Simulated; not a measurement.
# Sb2Au2Eu2, PBE: a self-consistent calculation at fixed positions

Program: an electronic-structure code (development build), plane waves with its own PAW datasets. The cell is strained, with displaced atoms. It was generated, and needn't be a real material.

## Input

Lengths are in Å, energies in eV and positions fractional. Keys for the starting density, mixing and convergence are left out.

```yaml
crystal:
  lattice:
    - [2.315617, 3.887835, 0.05449]
    - [-2.267603, 3.860114, 0.028435]
    - [0.047355, 0.087016, 8.402322]
  atoms:
    - { symbol: Sb, position: [0.388412, 0.322394, 0.250553] }
    - { symbol: Sb, position: [0.658799, 0.607427, 0.735079] }
    - { symbol: Au, position: [0.322605, 0.313121, 0.787926] }
    - { symbol: Au, position: [0.645317, 0.708957, 0.255819] }
    - { symbol: Eu, position: [0.972897, 0.047774, 0.988286] }
    - { symbol: Eu, position: [0.014371, 0.988621, 0.466488] }
kpoints:
  mp_grid: { grid: [5, 5, 2], shift: [0.0, 0.0, 0.5] }
magnetization:
  spin_polarized: true
scf:
  occupations: { method: fermi_dirac, width: 0.0136 }
hamiltonian:
  pseudopotentials: { kind: paw }
  xc: pbe
basis:
  ecutwfc: 420
```

## Result

- Free energy: -56804.2074 eV per cell, -9467.3679 eV per atom (its zero depends on the PAW datasets)
- Energy extrapolated to zero smearing: -56804.2070 eV per cell
- Valence electrons: 102
- k-points at the start of the run: 25
- Spin: collinear
- Total spin moment of the cell: about 14.1 μB

Electrons near each atom are the smooth valence density's integral over a sphere (radii in Å: Sb 1.40, Au 1.40, Eu 1.40). The spheres may overlap, only waves up to 11 Å⁻¹ are summed, and the values aren't ionic charges. The spin moments are the program's own, from other spheres that don't overlap.

| Atom | Electrons | Spin moment, μB |
|---|---|---|
| Sb 1 | 13.51 | -0.02 |
| Sb 2 | 13.35 | -0.02 |
| Au 3 | 18.06 | 0.00 |
| Au 4 | 18.15 | 0.00 |
| Eu 5 | 14.85 | 6.71 |
| Eu 6 | 14.85 | 6.77 |

Long-wave Fourier components of the smooth valence density, as its integral over the cell times exp(-iG·r), in electrons:

| h k l | d, Å | Re | Im |
|---|---|---|---|
| 0 0 1 | 8.400 | 2.51 | -2.64 |
| 0 0 2 | 4.200 | -26.3 | 12.7 |
| 1 0 0 | 3.965 | -5.61 | 1.54 |
| 0 1 0 | 3.924 | 0.84 | -5.02 |
| 1 1 0 | 3.873 | 1.83 | -2.56 |
| 1 0 1 | 3.614 | 6.47 | 2.07 |
| 1 0 -1 | 3.558 | -7.28 | -4.35 |
| 0 1 1 | 3.556 | 9.32 | -14.6 |
| 0 1 -1 | 3.553 | -10.5 | -1.45 |
| 1 1 1 | 3.546 | -1.93 | 1.98 |
| 1 1 -1 | 3.490 | -1.12 | 2.93 |
| 1 0 2 | 2.913 | 46.0 | 2.63 |
| 1 1 2 | 2.878 | 29.4 | 1.51 |
| 0 1 2 | 2.869 | 39.4 | 2.81 |

This state isn't known to be the ground state.
